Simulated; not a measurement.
# C6Sc2Al6, r2SCAN: a self-consistent calculation at fixed positions

Program: an electronic-structure code (development build), plane waves with its own PAW datasets. The cell is disordered. It was generated, and needn't be a real material.

## Input

Lengths are in Å, energies in eV and positions fractional. Keys for the starting density, mixing and convergence are left out.

```yaml
crystal:
  lattice:
    - [5.011918, -0.542208, -1.504937]
    - [-0.340177, 6.737294, 0.60144]
    - [0.652693, 1.26598, 4.88313]
  atoms:
    - { symbol: C, position: [0.009334, 0.60358, 0.525284] }
    - { symbol: C, position: [0.176168, 0.182729, 0.259753] }
    - { symbol: C, position: [0.152717, 0.47955, 0.342216] }
    - { symbol: C, position: [0.775234, 0.989232, 0.833878] }
    - { symbol: C, position: [0.804692, 0.945499, 0.288729] }
    - { symbol: C, position: [0.521501, 0.983754, 0.542079] }
    - { symbol: Sc, position: [0.680897, 0.348151, 0.752107] }
    - { symbol: Sc, position: [0.363755, 0.965404, 0.067449] }
    - { symbol: Al, position: [0.4225, 0.671311, 0.539031] }
    - { symbol: Al, position: [0.684817, 0.648754, 0.211853] }
    - { symbol: Al, position: [0.129714, 0.889997, 0.589806] }
    - { symbol: Al, position: [0.720039, 0.254256, 0.296518] }
    - { symbol: Al, position: [0.082574, 0.208714, 0.65312] }
    - { symbol: Al, position: [0.262546, 0.590207, 0.959009] }
kpoints:
  mp_grid: { grid: [4, 3, 4], shift: [0.0, 0.0, 0.0] }
magnetization:
  spin_polarized: false
scf:
  occupations: { method: gaussian, width: 0.1099 }
  lower_state_search: "off"
hamiltonian:
  pseudopotentials: { kind: paw }
  xc: r2scan
total_charge: -1
basis:
  ecutwfc: 500
```

## Result

- Free energy: -9004.8381 eV per cell, -643.2027 eV per atom (its zero depends on the PAW datasets)
- Energy extrapolated to zero smearing: -9004.8177 eV per cell
- Valence electrons: 65
- k-points at the start of the run: 26
- Spin: not polarised

Electrons near each atom are the smooth valence density's integral over a sphere (radii in Å: C 1.06, Sc 1.40, Al 1.40). The spheres may overlap, only waves up to 11 Å⁻¹ are summed, and the values aren't ionic charges.

| Atom | Electrons |
|---|---|
| C 1 | 3.88 |
| C 2 | 3.49 |
| C 3 | 3.83 |
| C 4 | 3.58 |
| C 5 | 3.60 |
| C 6 | 3.78 |
| Sc 7 | 9.92 |
| Sc 8 | 10.02 |
| Al 9 | 3.07 |
| Al 10 | 2.64 |
| Al 11 | 3.19 |
| Al 12 | 2.68 |
| Al 13 | 2.93 |
| Al 14 | 2.74 |

Long-wave Fourier components of the smooth valence density, as its integral over the cell times exp(-iG·r), in electrons:

| h k l | d, Å | Re | Im |
|---|---|---|---|
| 0 1 0 | 6.350 | 7.38 | -3.56 |
| 1 0 0 | 5.135 | -4.55 | 0.84 |
| 0 0 1 | 4.768 | -1.92 | 0.06 |
| 0 1 1 | 4.533 | 12.1 | -5.39 |
| 1 -1 0 | 4.266 | -11.4 | -3.12 |
| 1 -1 -1 | 3.828 | -6.45 | 1.40 |
| 1 1 0 | 3.767 | -1.66 | -2.28 |
| 1 0 -1 | 3.744 | 4.19 | 0.18 |
| 0 1 -1 | 3.353 | 2.95 | 4.52 |
| 1 0 1 | 3.288 | -15.4 | -5.71 |
| 0 2 0 | 3.175 | 10.6 | 6.35 |
| 0 2 1 | 3.117 | -2.35 | -0.22 |
| 1 1 1 | 3.087 | 0.35 | 4.09 |
| 1 -2 -1 | 2.952 | -0.59 | -8.43 |

This state isn't known to be the ground state.
